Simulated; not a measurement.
# LaAs, PBEsol: a self-consistent calculation at fixed positions

Program: an electronic-structure code (development build), plane waves with its own PAW datasets. The cell is a known structure type with other elements put in, at an estimated volume. It was generated, and needn't be a real material.

## Input

Lengths are in Å, energies in eV and positions fractional. Keys for the starting density, mixing and convergence are left out.

```yaml
crystal:
  lattice:
    - [0.0, 3.089049, 3.089049]
    - [3.089049, 0.0, 3.089049]
    - [3.089049, 3.089049, 0.0]
  atoms:
    - { symbol: La, position: [0.5, 0.5, 0.5] }
    - { symbol: As, position: [0.0, 0.0, 0.0] }
kpoints:
  mp_grid: { grid: [5, 5, 5], shift: [0.0, 0.0, 0.0] }
magnetization:
  spin_polarized: false
scf:
  occupations: { method: fermi_dirac }
  lower_state_search: "off"
hamiltonian:
  pseudopotentials: { kind: paw }
  xc: pbesol
basis:
  ecutwfc: 420
```

## Result

- Free energy: -10977.3466 eV per cell, -5488.6733 eV per atom (its zero depends on the PAW datasets)
- Energy extrapolated to zero smearing: -10977.3371 eV per cell
- Valence electrons: 26
- k-points at the start of the run: 10
- Spin: not polarised

Electrons near each atom are the smooth valence density's integral over a sphere (radii in Å: La 1.40, As 1.40). The spheres may overlap, only waves up to 11 Å⁻¹ are summed, and the values aren't ionic charges.

| Atom | Electrons |
|---|---|
| La 1 | 8.17 |
| As 2 | 14.16 |

Long-wave Fourier components of the smooth valence density, as its integral over the cell times exp(-iG·r), in electrons:

| h k l | d, Å | Re | Im |
|---|---|---|---|
| 0 0 1 | 3.567 | 6.08 | 0.00 |
| 0 1 0 | 3.567 | 6.08 | 0.00 |
| 1 0 0 | 3.567 | 6.08 | 0.00 |
| 1 1 1 | 3.567 | 6.08 | 0.00 |
| 0 1 1 | 3.089 | 14.5 | 0.00 |
| 1 0 1 | 3.089 | 14.5 | 0.00 |
| 1 1 0 | 3.089 | 14.5 | 0.00 |
| 0 1 -1 | 2.184 | 9.69 | 0.00 |
| 1 0 -1 | 2.184 | 9.69 | 0.00 |
| 1 1 2 | 2.184 | 9.69 | 0.00 |
| 1 -1 0 | 2.184 | 9.69 | 0.00 |
| 1 2 1 | 2.184 | 9.69 | 0.00 |
| 2 1 1 | 2.184 | 9.69 | 0.00 |
| 1 1 -1 | 1.863 | 5.48 | 0.00 |

This state isn't known to be the ground state.
